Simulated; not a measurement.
# Te8Rh2Gd2, a composed functional: a self-consistent calculation at fixed positions

Program: an electronic-structure code (development build), plane waves with its own PAW datasets. The cell is a known structure type with other elements put in, then strained and with its atoms displaced. It was generated, and needn't be a real material.

## Input

Lengths are in Å, energies in eV and positions fractional. Keys for the starting density, mixing and convergence are left out.

```yaml
crystal:
  lattice:
    - [6.529469, -0.001224, 0.002474]
    - [-0.001224, 6.526628, -0.001426]
    - [0.003247, -0.001871, 8.574806]
  atoms:
    - { symbol: Te, position: [0.604969, 0.111122, 0.298812] }
    - { symbol: Te, position: [0.396825, 0.590602, 0.301168] }
    - { symbol: Te, position: [0.895729, 0.402666, 0.29616] }
    - { symbol: Te, position: [0.11287, 0.893848, 0.301604] }
    - { symbol: Te, position: [0.608915, 0.407275, 0.703245] }
    - { symbol: Te, position: [0.394074, 0.897283, 0.7118] }
    - { symbol: Te, position: [0.892679, 0.104191, 0.699584] }
    - { symbol: Te, position: [0.108206, 0.60033, 0.710786] }
    - { symbol: Rh, position: [0.2565, 0.248567, 0.013412] }
    - { symbol: Rh, position: [0.741577, 0.746102, 0.998965] }
    - { symbol: Gd, position: [0.24515, 0.242284, 0.505339] }
    - { symbol: Gd, position: [0.74879, 0.745878, 0.496752] }
kpoints:
  mp_grid: { grid: [3, 3, 2], shift: [0.0, 0.0, 0.0] }
magnetization:
  spin_polarized: false
scf:
  occupations: { method: cold, width: 0.1091 }
  lower_state_search: "off"
hamiltonian:
  pseudopotentials: { kind: paw }
  xc: { exchange: { rpw86: 0.83, pbe: 0.17 }, correlation: lda }
basis:
  ecutwfc: 420
```

## Result

- Free energy: -88539.5336 eV per cell, -7378.2945 eV per atom (its zero depends on the PAW datasets)
- Energy extrapolated to zero smearing: -88539.5668 eV per cell
- Valence electrons: 198
- k-points at the start of the run: 10
- Spin: not polarised

Electrons near each atom are the smooth valence density's integral over a sphere (radii in Å: Te 1.40, Rh 1.40, Gd 1.40). The spheres may overlap, only waves up to 11 Å⁻¹ are summed, and the values aren't ionic charges.

| Atom | Electrons |
|---|---|
| Te 1 | 14.20 |
| Te 2 | 14.21 |
| Te 3 | 14.22 |
| Te 4 | 14.21 |
| Te 5 | 14.21 |
| Te 6 | 14.20 |
| Te 7 | 14.22 |
| Te 8 | 14.20 |
| Rh 9 | 15.70 |
| Rh 10 | 15.69 |
| Gd 11 | 16.02 |
| Gd 12 | 16.02 |

Long-wave Fourier components of the smooth valence density, as its integral over the cell times exp(-iG·r), in electrons:

| h k l | d, Å | Re | Im |
|---|---|---|---|
| 0 0 1 | 8.575 | -35.2 | -0.42 |
| 1 0 0 | 6.529 | -1.59 | -0.32 |
| 0 1 0 | 6.527 | -2.12 | -0.38 |
| 1 0 1 | 5.197 | -2.36 | -0.13 |
| 0 1 -1 | 5.194 | 1.75 | -0.02 |
| 1 0 -1 | 5.193 | -1.01 | -0.81 |
| 0 1 1 | 5.192 | -2.31 | 1.47 |
| 1 -1 0 | 4.617 | 19.1 | -1.79 |
| 1 1 0 | 4.615 | -18.4 | -2.47 |
| 0 0 2 | 4.287 | -26.2 | 0.51 |
| 1 -1 1 | 4.066 | 6.67 | -0.89 |
| 1 1 1 | 4.064 | -9.59 | 1.53 |
| 1 -1 -1 | 4.064 | 10.4 | 1.45 |
| 1 1 -1 | 4.064 | -12.8 | -0.15 |

A later search on this cell and these settings reached a state 3.7 meV per atom lower, so the state above isn't the ground state.
